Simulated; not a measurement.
# CuLaO2Rh3Lu3, PBE +U: a self-consistent calculation at fixed positions

Program: an electronic-structure code (development build), plane waves with its own PAW datasets. The cell is a stack of two films. It was generated, and needn't be a real material.

## Input

Lengths are in Å, energies in eV and positions fractional. Keys for the starting density, mixing and convergence are left out.

```yaml
crystal:
  lattice:
    - [3.628134, 0.006736, 0.000897]
    - [-0.010182, -5.478545, 0.004066]
    - [0.002611, -0.007831, 10.536079]
  atoms:
    - { symbol: Cu, position: [0.692699, 0.026817, 0.182546] }
    - { symbol: La, position: [0.194334, 0.530313, 0.172882] }
    - { symbol: O, position: [0.692685, 0.303486, 0.253064] }
    - { symbol: O, position: [0.696829, 0.745062, 0.106337] }
    - { symbol: Rh, position: [0.174535, 0.956953, 0.503975] }
    - { symbol: Rh, position: [0.200374, 0.453588, 0.686785] }
    - { symbol: Rh, position: [0.180704, 0.945399, 0.872513] }
    - { symbol: Lu, position: [0.685287, 0.440818, 0.50102] }
    - { symbol: Lu, position: [0.707476, 0.952728, 0.684363] }
    - { symbol: Lu, position: [0.704641, 0.441608, 0.869347] }
kpoints:
  mp_grid: { grid: [5, 4, 2], shift: [0.0, 0.5, 0.5] }
magnetization:
  spin_polarized: true
scf:
  occupations: { method: fermi_dirac }
hamiltonian:
  pseudopotentials: { kind: paw }
  xc: pbe
  hubbard:
    projectors: all-electron-ortho-atomic
    sites: [{ species: Rh, l: d, u: 2.76, j: 0.86 }]
basis:
  ecutwfc: 420
```

## Result

- Free energy: -77416.4122 eV per cell, -7741.6412 eV per atom (its zero depends on the PAW datasets)
- Energy extrapolated to zero smearing: -77416.3257 eV per cell
- Valence electrons: 168
- k-points at the start of the run: 20
- Spin: collinear, with every site's spin moment under 0.01 μB

Electrons near each atom are the smooth valence density's integral over a sphere (radii in Å: Cu 1.40, La 1.40, O 0.95, Rh 1.40, Lu 1.40). The spheres may overlap, only waves up to 11 Å⁻¹ are summed, and the values aren't ionic charges.

| Atom | Electrons |
|---|---|
| Cu 1 | 19.68 |
| La 2 | 8.42 |
| O 3 | 5.77 |
| O 4 | 5.75 |
| Rh 5 | 16.18 |
| Rh 6 | 16.40 |
| Rh 7 | 16.13 |
| Lu 8 | 22.86 |
| Lu 9 | 23.13 |
| Lu 10 | 22.89 |

Long-wave Fourier components of the smooth valence density, as its integral over the cell times exp(-iG·r), in electrons:

| h k l | d, Å | Re | Im |
|---|---|---|---|
| 0 0 1 | 10.536 | -11.8 | 31.8 |
| 0 1 0 | 5.479 | 1.87 | -5.75 |
| 0 0 2 | 5.268 | -10.8 | -15.6 |
| 0 1 1 | 4.864 | -0.54 | -0.69 |
| 0 1 -1 | 4.858 | 5.49 | 10.6 |
| 0 1 2 | 3.800 | -6.12 | -15.7 |
| 0 1 -2 | 3.795 | -22.7 | 20.9 |
| 1 0 0 | 3.628 | -10.2 | 38.7 |
| 0 0 3 | 3.512 | -47.1 | 16.2 |
| 1 0 1 | 3.431 | 5.25 | 7.68 |
| 1 0 -1 | 3.430 | -5.86 | -2.27 |
| 1 -1 0 | 3.030 | -5.91 | -13.1 |
| 1 1 0 | 3.020 | 18.9 | -1.22 |
| 1 0 2 | 2.989 | 11.9 | -4.20 |

This state isn't known to be the ground state.
